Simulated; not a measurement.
# Te8Li16, PBE: a self-consistent calculation at fixed positions

Program: an electronic-structure code (development build), plane waves with its own PAW datasets. The cell is disordered. It was generated, and needn't be a real material.

## Input

Lengths are in Å, energies in eV and positions fractional. Keys for the starting density, mixing and convergence are left out.

```yaml
crystal:
  lattice:
    - [8.145136, -0.20424, -0.368023]
    - [0.954364, 6.328975, -1.025191]
    - [1.003628, 1.617197, 10.467052]
  atoms:
    - { symbol: Te, position: [0.338597, 0.005176, 0.592579] }
    - { symbol: Te, position: [0.499934, 0.766196, 0.800441] }
    - { symbol: Te, position: [0.062795, 0.29098, 0.051889] }
    - { symbol: Te, position: [0.659249, 0.246895, 0.373023] }
    - { symbol: Te, position: [0.936158, 0.690307, 0.836532] }
    - { symbol: Te, position: [0.69523, 0.972467, 0.606577] }
    - { symbol: Te, position: [0.380103, 0.387789, 0.148829] }
    - { symbol: Te, position: [0.858973, 0.830072, 0.363636] }
    - { symbol: Li, position: [0.684335, 0.458183, 0.950827] }
    - { symbol: Li, position: [0.035625, 0.202047, 0.376311] }
    - { symbol: Li, position: [0.511767, 0.593543, 0.531625] }
    - { symbol: Li, position: [0.373219, 0.04049, 0.322005] }
    - { symbol: Li, position: [0.86365, 0.683302, 0.108155] }
    - { symbol: Li, position: [0.1212, 0.897684, 0.184388] }
    - { symbol: Li, position: [0.039639, 0.8302, 0.589082] }
    - { symbol: Li, position: [0.859613, 0.489413, 0.551207] }
    - { symbol: Li, position: [0.881241, 0.216846, 0.76146] }
    - { symbol: Li, position: [0.578579, 0.660646, 0.27008] }
    - { symbol: Li, position: [0.175143, 0.995518, 0.852787] }
    - { symbol: Li, position: [0.50375, 0.317657, 0.741235] }
    - { symbol: Li, position: [0.72469, 0.024326, 0.965823] }
    - { symbol: Li, position: [0.230796, 0.616624, 0.379836] }
    - { symbol: Li, position: [0.43413, 0.880892, 0.063015] }
    - { symbol: Li, position: [0.19419, 0.427119, 0.629234] }
kpoints:
  mp_grid: { grid: [3, 3, 2], shift: [0.5, 0.5, 0.5] }
magnetization:
  spin_polarized: false
scf:
  occupations: { method: fermi_dirac, width: 0.0195 }
  lower_state_search: "off"
hamiltonian:
  pseudopotentials: { kind: paw }
  xc: pbe
basis:
  ecutwfc: 420
```

## Result

- Free energy: -59121.4821 eV per cell, -2463.3951 eV per atom (its zero depends on the PAW datasets)
- Energy extrapolated to zero smearing: -59121.4770 eV per cell
- Valence electrons: 176
- k-points at the start of the run: 9
- Spin: not polarised

Electrons near each atom are the smooth valence density's integral over a sphere (radii in Å: Te 1.40, Li 1.40). The spheres may overlap, only waves up to 11 Å⁻¹ are summed, and the values aren't ionic charges.

| Atom | Electrons |
|---|---|
| Te 1 | 14.15 |
| Te 2 | 14.15 |
| Te 3 | 14.06 |
| Te 4 | 14.09 |
| Te 5 | 14.09 |
| Te 6 | 14.13 |
| Te 7 | 14.03 |
| Te 8 | 14.16 |
| Li 9 | 2.54 |
| Li 10 | 2.43 |
| Li 11 | 2.56 |
| Li 12 | 2.60 |
| Li 13 | 2.56 |
| Li 14 | 2.55 |
| Li 15 | 2.69 |
| Li 16 | 2.49 |
| Li 17 | 2.48 |
| Li 18 | 2.60 |
| Li 19 | 2.53 |
| Li 20 | 2.50 |
| Li 21 | 2.46 |
| Li 22 | 2.48 |
| Li 23 | 2.47 |
| Li 24 | 2.49 |

Long-wave Fourier components of the smooth valence density, as the integral over the cell of the density times exp(-iG·r), in electrons:

| h k l | d, Å | Re | Im |
|---|---|---|---|
| 0 0 1 | 10.627 | -11.4 | 5.35 |
| 1 0 0 | 8.079 | -8.08 | 14.0 |
| 1 0 1 | 6.577 | 12.4 | -21.9 |
| 0 1 0 | 6.427 | 16.0 | 7.54 |
| 1 0 -1 | 6.295 | 16.9 | -12.8 |
| 0 1 1 | 5.502 | -57.3 | 8.59 |
| 0 1 -1 | 5.498 | -1.40 | -19.5 |
| 1 1 0 | 5.381 | -20.1 | 12.4 |
| 0 0 2 | 5.314 | -3.44 | -0.29 |
| 1 1 1 | 4.862 | 14.2 | -30.0 |
| 1 1 -1 | 4.742 | -24.7 | 0.64 |
| 1 -1 0 | 4.739 | 7.61 | 1.84 |
| 1 0 2 | 4.535 | -19.9 | 11.1 |
| 1 -1 1 | 4.371 | 9.19 | -6.22 |

This state isn't known to be the ground state.
